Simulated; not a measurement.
# Ga4Cl8H4, PBE: a self-consistent calculation at fixed positions

Program: an electronic-structure code (development build), plane waves with its own PAW datasets. The cell is strained, with displaced atoms. It was generated, and needn't be a real material.

## Input

Lengths are in Å, energies in eV and positions fractional. Keys for the starting density, mixing and convergence are left out.

```yaml
crystal:
  lattice:
    - [6.148749, 0.111803, 0.03001]
    - [2.966834, -5.896401, 0.071353]
    - [0.554314, 0.104259, -10.138671]
  atoms:
    - { symbol: Ga, position: [0.367217, 0.719012, 0.407211] }
    - { symbol: Ga, position: [0.94226, 0.741597, 0.092733] }
    - { symbol: Ga, position: [0.701141, 0.249714, 0.579325] }
    - { symbol: Ga, position: [0.060681, 0.284939, 0.926813] }
    - { symbol: Cl, position: [0.94405, 0.803235, 0.421647] }
    - { symbol: Cl, position: [0.255291, 0.783095, 0.079042] }
    - { symbol: Cl, position: [0.001128, 0.245865, 0.587207] }
    - { symbol: Cl, position: [0.720584, 0.222513, 0.91342] }
    - { symbol: Cl, position: [0.448664, 0.62911, 0.650892] }
    - { symbol: Cl, position: [0.911099, 0.619081, 0.86487] }
    - { symbol: Cl, position: [0.533573, 0.372146, 0.364249] }
    - { symbol: Cl, position: [0.0487, 0.367202, 0.145626] }
    - { symbol: H, position: [0.402078, 0.884703, 0.361858] }
    - { symbol: H, position: [0.696755, 0.885144, 0.128816] }
    - { symbol: H, position: [0.616731, 0.135081, 0.63601] }
    - { symbol: H, position: [0.301231, 0.106755, 0.85914] }
kpoints:
  mp_grid: { grid: [3, 3, 2], shift: [0.5, 0.0, 0.5] }
magnetization:
  spin_polarized: false
scf:
  occupations: { method: fermi_dirac }
  lower_state_search: "off"
hamiltonian:
  pseudopotentials: { kind: paw }
  xc: pbe
basis:
  ecutwfc: 420
```

## Result

- Free energy: -23838.9697 eV per cell, -1489.9356 eV per atom (its zero depends on the PAW datasets)
- Energy extrapolated to zero smearing: -23838.9697 eV per cell
- Valence electrons: 112
- k-points at the start of the run: 9
- Spin: not polarised

Electrons near each atom are the smooth valence density's integral over a sphere (radii in Å: Ga 1.40, Cl 1.28, H 0.66). The spheres may overlap, only waves up to 11 Å⁻¹ are summed, and the values aren't ionic charges.

| Atom | Electrons |
|---|---|
| Ga 1 | 12.47 |
| Ga 2 | 12.49 |
| Ga 3 | 13.19 |
| Ga 4 | 12.46 |
| Cl 5 | 6.19 |
| Cl 6 | 6.31 |
| Cl 7 | 6.56 |
| Cl 8 | 6.20 |
| Cl 9 | 6.21 |
| Cl 10 | 6.32 |
| Cl 11 | 6.32 |
| Cl 12 | 6.26 |
| H 13 | 0.84 |
| H 14 | 0.73 |
| H 15 | 0.92 |
| H 16 | 0.65 |

Long-wave Fourier components of the smooth valence density, as its integral over the cell times exp(-iG·r), in electrons:

| h k l | d, Å | Re | Im |
|---|---|---|---|
| 0 0 1 | 10.140 | 0.44 | -1.34 |
| 0 1 0 | 5.949 | -14.6 | -0.69 |
| 1 0 0 | 5.535 | 17.2 | 4.92 |
| 1 1 0 | 5.378 | 17.9 | -1.94 |
| 0 1 -1 | 5.174 | -23.3 | 1.41 |
| 0 1 1 | 5.089 | 21.4 | -0.09 |
| 0 0 2 | 5.070 | 27.4 | -0.21 |
| 1 0 1 | 4.971 | 18.8 | -2.99 |
| 1 1 1 | 4.821 | -20.5 | 1.01 |
| 1 0 -1 | 4.753 | 39.8 | -3.84 |
| 1 1 -1 | 4.685 | -38.8 | 0.66 |
| 0 1 -2 | 3.895 | 2.22 | -0.64 |
| 1 0 2 | 3.842 | 18.3 | -4.14 |
| 0 1 2 | 3.823 | 1.26 | -5.41 |

This state isn't known to be the ground state.
